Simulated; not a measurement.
# Mn2Ti2O6, PBE +U: a self-consistent calculation at fixed positions

Program: an electronic-structure code (development build), plane waves with its own PAW datasets. The cell is strained, with displaced atoms. It was generated, and needn't be a real material.

## Input

Lengths are in Å, energies in eV and positions fractional. Keys for the starting density, mixing and convergence are left out.

```yaml
crystal:
  lattice:
    - [2.589061, 4.481716, 0.029044]
    - [-2.487103, 4.422851, 0.068027]
    - [-2.555291, 1.50383, 4.471433]
  atoms:
    - { symbol: Mn, position: [0.254983, 0.437293, 0.818883], spin: 4.5 }
    - { symbol: Mn, position: [0.737586, 0.452566, 0.29475], spin: -4.5 }
    - { symbol: Ti, position: [0.954277, 0.037218, 0.992493], spin: 1.0 }
    - { symbol: Ti, position: [0.507759, 0.992629, 0.476722], spin: -1.0 }
    - { symbol: O, position: [0.15864, 0.152257, 0.212782], spin: 0.0 }
    - { symbol: O, position: [0.735417, 0.917747, 0.198179], spin: 0.0 }
    - { symbol: O, position: [0.330324, 0.543029, 0.198895], spin: 0.0 }
    - { symbol: O, position: [0.186765, 0.182994, 0.682152], spin: 0.0 }
    - { symbol: O, position: [0.851644, 0.915141, 0.731164], spin: 0.0 }
    - { symbol: O, position: [0.608348, 0.510149, 0.698942], spin: 0.0 }
kpoints:
  mp_grid: { grid: [4, 5, 4], shift: [0.5, 0.0, 0.5] }
magnetization:
  spin_polarized: true
scf:
  occupations: { method: fermi_dirac }
hamiltonian:
  pseudopotentials: { kind: paw }
  xc: pbe
  hubbard:
    projectors: all-electron-ortho-atomic
    sites: [{ species: Mn, l: d, u_eff: 4.02 }]
basis:
  ecutwfc: 420
```

## Result

- Free energy: -16206.6864 eV per cell, -1620.6686 eV per atom (its zero depends on the PAW datasets)
- Energy extrapolated to zero smearing: -16206.6862 eV per cell
- Valence electrons: 90
- k-points at the start of the run: 40
- Spin: collinear
- Total spin moment of the cell: about 0.0 μB

Electrons near each atom are the smooth valence density's integral over a sphere (radii in Å: Mn 1.40, Ti 1.40, O 0.95). The spheres may overlap, only waves up to 11 Å⁻¹ are summed, and the values aren't ionic charges. The spin moments are the program's own, from other spheres that don't overlap.

| Atom | Electrons | Spin moment, μB |
|---|---|---|
| Mn 1 | 14.53 | 3.88 |
| Mn 2 | 14.30 | -3.90 |
| Ti 3 | 12.68 | -0.01 |
| Ti 4 | 12.10 | 0.04 |
| O 5 | 5.81 | 0.01 |
| O 6 | 5.88 | 0.01 |
| O 7 | 5.79 | 0.00 |
| O 8 | 5.74 | 0.00 |
| O 9 | 5.76 | -0.01 |
| O 10 | 5.83 | -0.01 |

Long-wave Fourier components of the smooth valence density, as its integral over the cell times exp(-iG·r), in electrons:

| h k l | d, Å | Re | Im |
|---|---|---|---|
| 0 0 1 | 4.435 | 1.93 | -1.54 |
| 1 0 0 | 4.220 | -0.72 | 1.66 |
| 1 1 0 | 4.193 | -0.32 | 1.58 |
| 0 1 1 | 4.178 | 1.17 | -2.36 |
| 1 1 1 | 3.738 | -2.03 | 7.21 |
| 1 0 -1 | 3.705 | 1.01 | -9.62 |
| 0 1 0 | 3.609 | -1.49 | -11.2 |
| 0 1 2 | 2.677 | 25.6 | -5.41 |
| 1 0 1 | 2.661 | 25.1 | -2.80 |
| 1 1 -1 | 2.636 | 23.4 | 12.8 |
| 2 1 0 | 2.588 | 16.3 | 9.92 |
| 1 -1 -1 | 2.537 | 21.1 | 0.87 |
| 1 2 1 | 2.536 | 20.4 | 7.48 |
| 1 1 2 | 2.306 | -3.16 | -0.57 |

This state isn't known to be the ground state.
